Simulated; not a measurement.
# MgSr, a composed functional: a self-consistent calculation at fixed positions

Program: an electronic-structure code (development build), plane waves with its own PAW datasets. The cell matches entry 9008822 of the Crystallography Open Database, at 0.991 times its volume per atom.

## Input

Lengths are in Å, energies in eV and positions fractional. Keys for the starting density, mixing and convergence are left out.

```yaml
crystal:
  lattice:
    - [3.88830481, 0.0, 0.0]
    - [0.0, 3.88830481, 0.0]
    - [0.0, 0.0, 3.88830481]
  atoms:
    - { symbol: Mg, position: [0.0, 0.0, 0.0] }
    - { symbol: Sr, position: [0.5, 0.5, 0.5] }
kpoints:
  mp_grid: { grid: [5, 5, 5], shift: [0.5, 0.5, 0.5] }
magnetization:
  spin_polarized: false
scf:
  occupations: { method: fermi_dirac, width: 0.0592 }
  lower_state_search: "off"
hamiltonian:
  pseudopotentials: { kind: paw }
  xc: { exchange: r2scan, correlation: pbe }
basis:
  ecutwfc: 500
```

## Result

- Free energy: -5480.8478 eV per cell, -2740.4239 eV per atom (its zero depends on the PAW datasets)
- Energy extrapolated to zero smearing: -5480.8297 eV per cell
- Valence electrons: 20
- k-points at the start of the run: 10
- Spin: not polarised

Electrons near each atom are the smooth valence density's integral over a sphere (radii in Å: Mg 1.40, Sr 1.40). The spheres may overlap, only waves up to 11 Å⁻¹ are summed, and the values aren't ionic charges.

| Atom | Electrons |
|---|---|
| Mg 1 | 8.92 |
| Sr 2 | 8.09 |

Long-wave Fourier components of the smooth valence density, as its integral over the cell times exp(-iG·r), in electrons:

| h k l | d, Å | Re | Im |
|---|---|---|---|
| 0 0 1 | 3.888 | 1.95 | 0.00 |
| 0 1 0 | 3.888 | 1.95 | 0.00 |
| 1 0 0 | 3.888 | 1.95 | 0.00 |
| 0 1 1 | 2.749 | 10.9 | 0.00 |
| 0 1 -1 | 2.749 | 10.9 | 0.00 |
| 1 0 1 | 2.749 | 10.9 | 0.00 |
| 1 0 -1 | 2.749 | 10.9 | 0.00 |
| 1 1 0 | 2.749 | 10.9 | 0.00 |
| 1 -1 0 | 2.749 | 10.9 | 0.00 |
| 1 1 1 | 2.245 | 3.01 | 0.00 |
| 1 1 -1 | 2.245 | 3.01 | 0.00 |
| 1 -1 1 | 2.245 | 3.01 | 0.00 |
| 1 -1 -1 | 2.245 | 3.01 | 0.00 |
| 0 0 2 | 1.944 | 7.86 | 0.00 |

This state isn't known to be the ground state.
